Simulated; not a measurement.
# Ag4In2, PBE: a self-consistent calculation at fixed positions

Program: an electronic-structure code (development build), plane waves with its own PAW datasets. The cell is a known structure type with other elements put in, then strained and with its atoms displaced. It was generated, and needn't be a real material.

## Input

Lengths are in Å, energies in eV and positions fractional. Keys for the starting density, mixing and convergence are left out.

```yaml
crystal:
  lattice:
    - [2.327254, 4.155715, 0.014535]
    - [-2.363778, 4.176803, -0.005058]
    - [0.023875, 0.006668, 5.653514]
  atoms:
    - { symbol: Ag, position: [0.320523, 0.338479, 0.245752] }
    - { symbol: Ag, position: [0.673601, 0.658965, 0.747352] }
    - { symbol: Ag, position: [0.001274, 0.005527, 0.999794] }
    - { symbol: Ag, position: [0.000906, 0.00167, 0.500793] }
    - { symbol: In, position: [0.33826, 0.338155, 0.756766] }
    - { symbol: In, position: [0.660608, 0.670358, 0.25092] }
kpoints:
  mp_grid: { grid: [5, 5, 3], shift: [0.5, 0.5, 0.0] }
magnetization:
  spin_polarized: false
scf:
  occupations: { method: fermi_dirac }
  lower_state_search: "off"
hamiltonian:
  pseudopotentials: { kind: paw }
  xc: pbe
basis:
  ecutwfc: 420
```

## Result

- Free energy: -41557.8286 eV per cell, -6926.3048 eV per atom (its zero depends on the PAW datasets)
- Energy extrapolated to zero smearing: -41557.8038 eV per cell
- Valence electrons: 102
- k-points at the start of the run: 38
- Spin: not polarised

Electrons near each atom are the smooth valence density's integral over a sphere (radii in Å: Ag 1.40, In 1.40). The spheres may overlap, only waves up to 11 Å⁻¹ are summed, and the values aren't ionic charges.

| Atom | Electrons |
|---|---|
| Ag 1 | 18.18 |
| Ag 2 | 18.18 |
| Ag 3 | 18.06 |
| Ag 4 | 18.05 |
| In 5 | 11.55 |
| In 6 | 11.55 |

Long-wave Fourier components of the smooth valence density, as its integral over the cell times exp(-iG·r), in electrons:

| h k l | d, Å | Re | Im |
|---|---|---|---|
| 0 0 1 | 5.653 | 0.57 | 0.10 |
| 1 1 0 | 4.166 | 5.74 | -1.11 |
| 0 1 0 | 4.103 | 4.56 | -0.56 |
| 1 0 0 | 4.072 | 6.75 | -0.49 |
| 1 1 1 | 3.358 | 8.39 | 1.55 |
| 1 1 -1 | 3.350 | -8.84 | -0.55 |
| 0 1 -1 | 3.330 | 8.44 | -0.69 |
| 1 0 1 | 3.317 | -10.5 | -1.21 |
| 0 1 1 | 3.311 | -8.89 | -1.64 |
| 1 0 -1 | 3.291 | 10.0 | -0.58 |
| 0 0 2 | 2.827 | -14.2 | -0.45 |
| 1 2 0 | 2.399 | 53.3 | -0.96 |
| 2 1 0 | 2.381 | 52.8 | -0.06 |
| 1 -1 0 | 2.345 | 51.9 | 0.88 |

This state isn't known to be the ground state.
